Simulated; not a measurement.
# Mo4Ba2, r2SCAN: a self-consistent calculation at fixed positions

Program: an electronic-structure code (development build), plane waves with its own PAW datasets. The cell is a known structure type with other elements put in, at an estimated volume. It was generated, and needn't be a real material.

## Input

Lengths are in Å, energies in eV and positions fractional. Keys for the starting density, mixing and convergence are left out.

```yaml
crystal:
  lattice:
    - [0.0, 4.301184, 4.301184]
    - [4.301184, 0.0, 4.301184]
    - [4.301184, 4.301184, 0.0]
  atoms:
    - { symbol: Mo, position: [0.625, 0.625, 0.625] }
    - { symbol: Mo, position: [0.125, 0.625, 0.625] }
    - { symbol: Mo, position: [0.625, 0.625, 0.125] }
    - { symbol: Mo, position: [0.625, 0.125, 0.625] }
    - { symbol: Ba, position: [0.0, 0.0, 0.0] }
    - { symbol: Ba, position: [0.25, 0.25, 0.25] }
kpoints:
  mp_grid: { grid: [4, 4, 4], shift: [0.0, 0.0, 0.0] }
magnetization:
  spin_polarized: false
scf:
  occupations: { method: fermi_dirac, width: 0.0227 }
  lower_state_search: "off"
hamiltonian:
  pseudopotentials: { kind: paw }
  xc: r2scan
basis:
  ecutwfc: 500
```

## Result

- Free energy: -31791.6183 eV per cell, -5298.6031 eV per atom (its zero depends on the PAW datasets)
- Energy extrapolated to zero smearing: -31791.6100 eV per cell
- Valence electrons: 76
- k-points at the start of the run: 8
- Spin: not polarised

Electrons near each atom are the smooth valence density's integral over a sphere (radii in Å: Mo 1.40, Ba 1.40). The spheres may overlap, only waves up to 11 Å⁻¹ are summed, and the values aren't ionic charges.

| Atom | Electrons |
|---|---|
| Mo 1 | 12.32 |
| Mo 2 | 12.32 |
| Mo 3 | 12.32 |
| Mo 4 | 12.32 |
| Ba 5 | 7.44 |
| Ba 6 | 7.44 |

Long-wave Fourier components of the smooth valence density, as its integral over the cell times exp(-iG·r), in electrons:

| h k l | d, Å | Re | Im |
|---|---|---|---|
| 0 0 1 | 4.967 | -9.21 | 9.21 |
| 0 1 0 | 4.967 | -9.21 | 9.21 |
| 1 0 0 | 4.967 | -9.21 | 9.21 |
| 1 1 1 | 4.967 | -9.21 | -9.21 |
| 0 1 -1 | 3.041 | 7.01 | 0.00 |
| 1 0 -1 | 3.041 | 7.01 | 0.00 |
| 1 1 2 | 3.041 | 7.01 | 0.00 |
| 1 2 1 | 3.041 | 7.01 | 0.00 |
| 1 -1 0 | 3.041 | 7.01 | 0.00 |
| 2 1 1 | 3.041 | 7.01 | 0.00 |
| 0 1 2 | 2.594 | 11.6 | 11.6 |
| 0 2 1 | 2.594 | 11.6 | 11.6 |
| 1 0 2 | 2.594 | 11.6 | 11.6 |
| 1 1 -1 | 2.594 | 11.6 | -11.6 |

This state isn't known to be the ground state.
